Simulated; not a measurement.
# YMnAl4Si2, PBE: a self-consistent calculation at fixed positions

Program: an electronic-structure code (development build), plane waves with its own PAW datasets. The cell is a known structure type with other elements put in, at an estimated volume. It was generated, and needn't be a real material.

## Input

Lengths are in Å, energies in eV and positions fractional. Keys for the starting density, mixing and convergence are left out.

```yaml
crystal:
  lattice:
    - [4.129255, 0.0, 0.0]
    - [0.0, 4.129255, 0.0]
    - [0.0, 0.0, 8.196215]
  atoms:
    - { symbol: "Y", position: [0.0, 0.0, 0.5] }
    - { symbol: Mn, position: [0.0, 0.0, 0.0] }
    - { symbol: Al, position: [0.0, 0.5, 0.168] }
    - { symbol: Al, position: [0.5, 0.0, 0.168] }
    - { symbol: Al, position: [0.0, 0.5, 0.832] }
    - { symbol: Al, position: [0.5, 0.0, 0.832] }
    - { symbol: Si, position: [0.5, 0.5, 0.3574] }
    - { symbol: Si, position: [0.5, 0.5, 0.6426] }
kpoints:
  mp_grid: { grid: [4, 4, 3], shift: [0.5, 0.5, 0.0] }
magnetization:
  spin_polarized: false
scf:
  occupations: { method: methfessel_paxton, width: 0.0184 }
  lower_state_search: "off"
hamiltonian:
  pseudopotentials: { kind: paw }
  xc: pbe
basis:
  ecutwfc: 420
```

## Result

- Free energy: -11171.0664 eV per cell, -1396.3833 eV per atom (its zero depends on the PAW datasets)
- Energy extrapolated to zero smearing: -11171.0664 eV per cell
- Valence electrons: 46
- k-points at the start of the run: 6
- Spin: not polarised

Electrons near each atom are the smooth valence density's integral over a sphere (radii in Å: Y 1.40, Mn 1.40, Al 1.40, Si 1.40). The spheres may overlap, only waves up to 11 Å⁻¹ are summed, and the values aren't ionic charges.

| Atom | Electrons |
|---|---|
| Y 1 | 8.83 |
| Mn 2 | 14.97 |
| Al 3 | 2.27 |
| Al 4 | 2.27 |
| Al 5 | 2.27 |
| Al 6 | 2.27 |
| Si 7 | 3.56 |
| Si 8 | 3.56 |

Long-wave Fourier components of the smooth valence density, as its integral over the cell times exp(-iG·r), in electrons:

| h k l | d, Å | Re | Im |
|---|---|---|---|
| 0 0 1 | 8.196 | 5.13 | 0.00 |
| 0 1 0 | 4.129 | 15.2 | 0.00 |
| 1 0 0 | 4.129 | 15.2 | 0.00 |
| 0 0 2 | 4.098 | 16.0 | 0.00 |
| 0 1 1 | 3.688 | 7.53 | 0.00 |
| 0 1 -1 | 3.688 | 7.53 | 0.00 |
| 1 0 1 | 3.688 | 7.53 | 0.00 |
| 1 0 -1 | 3.688 | 7.53 | 0.00 |
| 1 1 0 | 2.920 | 15.5 | 0.00 |
| 1 -1 0 | 2.920 | 15.5 | 0.00 |
| 0 1 2 | 2.909 | 15.7 | 0.00 |
| 0 1 -2 | 2.909 | 15.7 | 0.00 |
| 1 0 2 | 2.909 | 15.7 | 0.00 |
| 1 0 -2 | 2.909 | 15.7 | 0.00 |

This state isn't known to be the ground state.
